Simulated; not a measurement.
# CrO2H, r2SCAN: a self-consistent calculation at fixed positions

Program: an electronic-structure code (development build), plane waves with its own PAW datasets. The cell matches entry 9012133 of the Crystallography Open Database, at 0.999 times its volume per atom.

## Input

Lengths are in Å, energies in eV and positions fractional. Keys for the starting density, mixing and convergence are left out.

```yaml
crystal:
  lattice:
    - [2.984224, 0.0, 0.0]
    - [-1.492112, 2.584418, 0.0]
    - [0.0, -1.722942, 4.492162]
  atoms:
    - { symbol: Cr, position: [0.0, 0.0, 0.0] }
    - { symbol: O, position: [0.6, 0.2, 0.8] }
    - { symbol: O, position: [0.4091, 0.8182, 0.2273] }
    - { symbol: H, position: [0.4868, 0.9736, 0.4604] }
kpoints:
  mp_grid: { grid: [7, 7, 4], shift: [0.0, 0.0, 0.5] }
magnetization:
  spin_polarized: false
scf:
  occupations: { method: fermi_dirac }
  lower_state_search: "off"
hamiltonian:
  pseudopotentials: { kind: paw }
  xc: r2scan
basis:
  ecutwfc: 500
```

## Result

- Free energy: -4535.9837 eV per cell, -1133.9959 eV per atom (its zero depends on the PAW datasets)
- Energy extrapolated to zero smearing: -4535.9030 eV per cell
- Valence electrons: 27
- k-points at the start of the run: 56
- Spin: not polarised

Electrons near each atom are the smooth valence density's integral over a sphere (radii in Å: Cr 1.40, O 0.95, H 0.66). The spheres may overlap, only waves up to 11 Å⁻¹ are summed, and the values aren't ionic charges.

| Atom | Electrons |
|---|---|
| Cr 1 | 14.25 |
| O 2 | 5.79 |
| O 3 | 5.91 |
| H 4 | 0.89 |

Long-wave Fourier components of the smooth valence density, as the integral over the cell of the density times exp(-iG·r), in electrons:

| h k l | d, Å | Re | Im |
|---|---|---|---|
| 0 0 1 | 4.492 | 13.0 | -0.36 |
| 0 1 -1 | 2.538 | 1.30 | -0.16 |
| 1 0 0 | 2.538 | 1.30 | 0.16 |
| 1 -1 0 | 2.538 | 1.30 | -0.16 |
| 0 1 0 | 2.413 | 11.1 | -0.09 |
| 1 0 -1 | 2.413 | 11.1 | 0.09 |
| 1 -1 1 | 2.413 | 11.1 | -0.09 |
| 0 0 2 | 2.246 | 1.46 | 1.24 |
| 0 1 -2 | 2.051 | 2.51 | -0.68 |
| 1 0 1 | 2.051 | 2.51 | 0.68 |
| 1 -1 -1 | 2.051 | 2.51 | -0.68 |
| 1 0 -2 | 1.865 | 11.2 | 0.93 |
| 1 -1 2 | 1.865 | 11.2 | -0.93 |
| 0 1 1 | 1.865 | 11.2 | -0.93 |

This state isn't known to be the ground state. Spin polarisation was switched off, and a magnetic state may lie much lower.
